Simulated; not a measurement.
# Zr4Rh4, PBE: a self-consistent calculation at fixed positions

Program: an electronic-structure code (development build), plane waves with its own PAW datasets. The cell is strained, with displaced atoms. It was generated, and needn't be a real material.

## Input

Lengths are in Å, energies in eV and positions fractional. Keys for the starting density, mixing and convergence are left out.

```yaml
crystal:
  lattice:
    - [6.857607, 0.130055, 0.022184]
    - [0.086507, 4.532463, 0.002673]
    - [0.018001, 0.003262, 5.539609]
  atoms:
    - { symbol: Zr, position: [0.15938, 0.230418, 0.09438] }
    - { symbol: Zr, position: [0.350855, 0.714353, 0.615495] }
    - { symbol: Zr, position: [0.66855, 0.255255, 0.328257] }
    - { symbol: Zr, position: [0.834806, 0.745245, 0.910342] }
    - { symbol: Rh, position: [0.018654, 0.27289, 0.58824] }
    - { symbol: Rh, position: [0.494643, 0.764856, 0.176565] }
    - { symbol: Rh, position: [0.521205, 0.190688, 0.863192] }
    - { symbol: Rh, position: [0.945374, 0.717556, 0.42726] }
kpoints:
  mp_grid: { grid: [3, 4, 3], shift: [0.5, 0.5, 0.5] }
magnetization:
  spin_polarized: false
scf:
  occupations: { method: fermi_dirac }
  lower_state_search: "off"
hamiltonian:
  pseudopotentials: { kind: paw }
  xc: pbe
basis:
  ecutwfc: 420
```

## Result

- Free energy: -42349.5290 eV per cell, -5293.6911 eV per atom (its zero depends on the PAW datasets)
- Energy extrapolated to zero smearing: -42349.3928 eV per cell
- Valence electrons: 116
- k-points at the start of the run: 18
- Spin: not polarised

Electrons near each atom are the smooth valence density's integral over a sphere (radii in Å: Zr 1.40, Rh 1.40). The spheres may overlap, only waves up to 11 Å⁻¹ are summed, and the values aren't ionic charges.

| Atom | Electrons |
|---|---|
| Zr 1 | 9.79 |
| Zr 2 | 9.84 |
| Zr 3 | 9.98 |
| Zr 4 | 9.88 |
| Rh 5 | 16.41 |
| Rh 6 | 16.37 |
| Rh 7 | 16.26 |
| Rh 8 | 16.42 |

Long-wave Fourier components of the smooth valence density, as its integral over the cell times exp(-iG·r), in electrons:

| h k l | d, Å | Re | Im |
|---|---|---|---|
| 1 0 0 | 6.854 | -1.25 | 5.83 |
| 0 0 1 | 5.540 | -5.28 | -3.08 |
| 0 1 0 | 4.530 | 0.21 | 0.58 |
| 1 0 1 | 4.322 | -20.6 | 3.54 |
| 1 0 -1 | 4.295 | -28.9 | -3.42 |
| 1 1 0 | 3.847 | -12.5 | -2.46 |
| 1 -1 0 | 3.715 | -4.51 | 2.56 |
| 0 1 1 | 3.509 | 21.5 | -2.97 |
| 0 1 -1 | 3.505 | -3.90 | -5.19 |
| 2 0 0 | 3.427 | 32.4 | 2.88 |
| 1 1 1 | 3.166 | -17.8 | 0.79 |
| 1 1 -1 | 3.153 | -1.75 | 4.23 |
| 1 -1 1 | 3.089 | 12.9 | -5.52 |
| 1 -1 -1 | 3.081 | 5.15 | -1.54 |

This state isn't known to be the ground state.
